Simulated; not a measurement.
# W2Ni2, PBE with spin-orbit coupling: a self-consistent calculation at fixed positions

Program: an electronic-structure code (development build), plane waves with its own PAW datasets. The cell is a known structure type with other elements put in, at an estimated volume. It was generated, and needn't be a real material.

## Input

Lengths are in Å, energies in eV and positions fractional. Keys for the starting density, mixing and convergence are left out.

```yaml
crystal:
  lattice:
    - [4.415787, 0.0, 0.0]
    - [0.0, 5.34046, 0.0]
    - [0.02674, 0.0, 4.642162]
  atoms:
    - { symbol: W, position: [0.0, 0.182, 0.25] }
    - { symbol: W, position: [0.0, 0.818, 0.75] }
    - { symbol: Ni, position: [0.5, 0.68, 0.25] }
    - { symbol: Ni, position: [0.5, 0.32, 0.75] }
kpoints:
  mp_grid: { grid: [4, 4, 4], shift: [0.0, 0.5, 0.0] }
magnetization:
  noncollinear: true
  spin_orbit: true
scf:
  occupations: { method: fermi_dirac }
hamiltonian:
  pseudopotentials: { kind: paw_fr }
  xc: pbe
basis:
  ecutwfc: 420
```

## Result

- Free energy: -32487.5613 eV per cell, -8121.8903 eV per atom (its zero depends on the PAW datasets)
- Energy extrapolated to zero smearing: -32487.4220 eV per cell
- Valence electrons: 64
- k-points at the start of the run: 20
- Spin: spinor wavefunctions, with every site's spin moment under 0.01 μB

Electrons near each atom are the smooth valence density's integral over a sphere (radii in Å: W 1.40, Ni 1.38). The spheres may overlap, only waves up to 11 Å⁻¹ are summed, and the values aren't ionic charges.

| Atom | Electrons |
|---|---|
| W 1 | 11.69 |
| W 2 | 11.69 |
| Ni 3 | 16.92 |
| Ni 4 | 16.92 |

Long-wave Fourier components of the smooth valence density, as the integral over the cell of the density times exp(-iG·r), in electrons:

| h k l | d, Å | Re | Im |
|---|---|---|---|
| 0 1 0 | 5.340 | -4.57 | 0.00 |
| 1 0 0 | 4.416 | -11.1 | 0.00 |
| 0 1 1 | 3.504 | 11.1 | 0.00 |
| 0 1 -1 | 3.504 | -11.1 | 0.00 |
| 1 1 0 | 3.403 | 19.2 | 0.00 |
| 1 -1 0 | 3.403 | 19.2 | 0.00 |
| 1 1 1 | 2.750 | -35.1 | 0.00 |
| 1 -1 1 | 2.750 | 35.1 | 0.00 |
| 1 1 -1 | 2.739 | 35.0 | 0.00 |
| 1 -1 -1 | 2.739 | -35.0 | 0.00 |
| 0 2 0 | 2.670 | -24.2 | 0.00 |
| 0 0 2 | 2.321 | -33.4 | 0.00 |
| 0 2 1 | 2.315 | -25.6 | 0.00 |
| 0 2 -1 | 2.315 | 25.6 | 0.00 |

This state isn't known to be the ground state.
